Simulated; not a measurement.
# Ti2Ge4, PBEsol with spin-orbit coupling: a self-consistent calculation at fixed positions

Program: an electronic-structure code (development build), plane waves with its own PAW datasets. The cell matches entry 1539268 of the Crystallography Open Database, at 1.046 times its volume per atom.

## Input

Lengths are in Å, energies in eV and positions fractional. Keys for the starting density, mixing and convergence are left out.

```yaml
crystal:
  lattice:
    - [0.0, 2.552994, 4.361914]
    - [0.0, -2.552994, 4.361914]
    - [4.498953, 2.552994, 0.0]
  atoms:
    - { symbol: Ti, position: [0.0, 0.0, 0.0], spin: 1, spin_axis: [0.86972, 0.49354, 0.0] }
    - { symbol: Ti, position: [0.25, 0.25, 0.5], spin: 1, spin_axis: [0.86972, 0.49354, 0.0] }
    - { symbol: Ge, position: [0.667, 0.333, 0.666] }
    - { symbol: Ge, position: [0.333, 0.667, 0.334] }
    - { symbol: Ge, position: [0.583, 0.917, 0.834] }
    - { symbol: Ge, position: [0.917, 0.583, 0.166] }
kpoints:
  mp_grid: { grid: [5, 5, 4], shift: [0.0, 0.0, 0.5] }
magnetization:
  noncollinear: true
  spin_orbit: true
scf:
  occupations: { method: fermi_dirac }
hamiltonian:
  pseudopotentials: { kind: paw_fr }
  xc: pbesol
basis:
  ecutwfc: 420
```

## Result

- Free energy: -21965.2023 eV per cell, -3660.8671 eV per atom (its zero depends on the PAW datasets)
- Energy extrapolated to zero smearing: -21965.1574 eV per cell
- Valence electrons: 80
- k-points at the start of the run: 30
- Spin: spinor wavefunctions, with every site's spin moment under 0.01 μB

Electrons near each atom are the smooth valence density's integral over a sphere (radii in Å: Ti 1.40, Ge 1.40). The spheres may overlap, only waves up to 11 Å⁻¹ are summed, and the values aren't ionic charges.

| Atom | Electrons |
|---|---|
| Ti 1 | 10.93 |
| Ti 2 | 10.93 |
| Ge 3 | 13.01 |
| Ge 4 | 13.01 |
| Ge 5 | 13.01 |
| Ge 6 | 13.01 |

Long-wave Fourier components of the smooth valence density, as its integral over the cell times exp(-iG·r), in electrons:

| h k l | d, Å | Re | Im |
|---|---|---|---|
| 0 1 0 | 3.958 | -2.21 | 2.21 |
| 0 1 -1 | 3.958 | -2.21 | -2.21 |
| 1 0 0 | 3.958 | -2.21 | 2.21 |
| 1 0 1 | 3.958 | -2.21 | -2.21 |
| 1 1 1 | 3.132 | -4.90 | 0.00 |
| 1 1 -1 | 3.132 | -4.90 | 0.00 |
| 0 1 1 | 2.479 | 23.3 | 23.3 |
| 0 1 -2 | 2.479 | 23.3 | -23.3 |
| 1 0 2 | 2.479 | 23.3 | -23.3 |
| 1 0 -1 | 2.479 | 23.3 | 23.3 |
| 1 2 0 | 2.433 | -2.48 | -2.48 |
| 1 2 -1 | 2.433 | -2.48 | 2.48 |
| 2 1 0 | 2.433 | -2.48 | -2.48 |
| 2 1 1 | 2.433 | -2.48 | 2.48 |

This state isn't known to be the ground state.
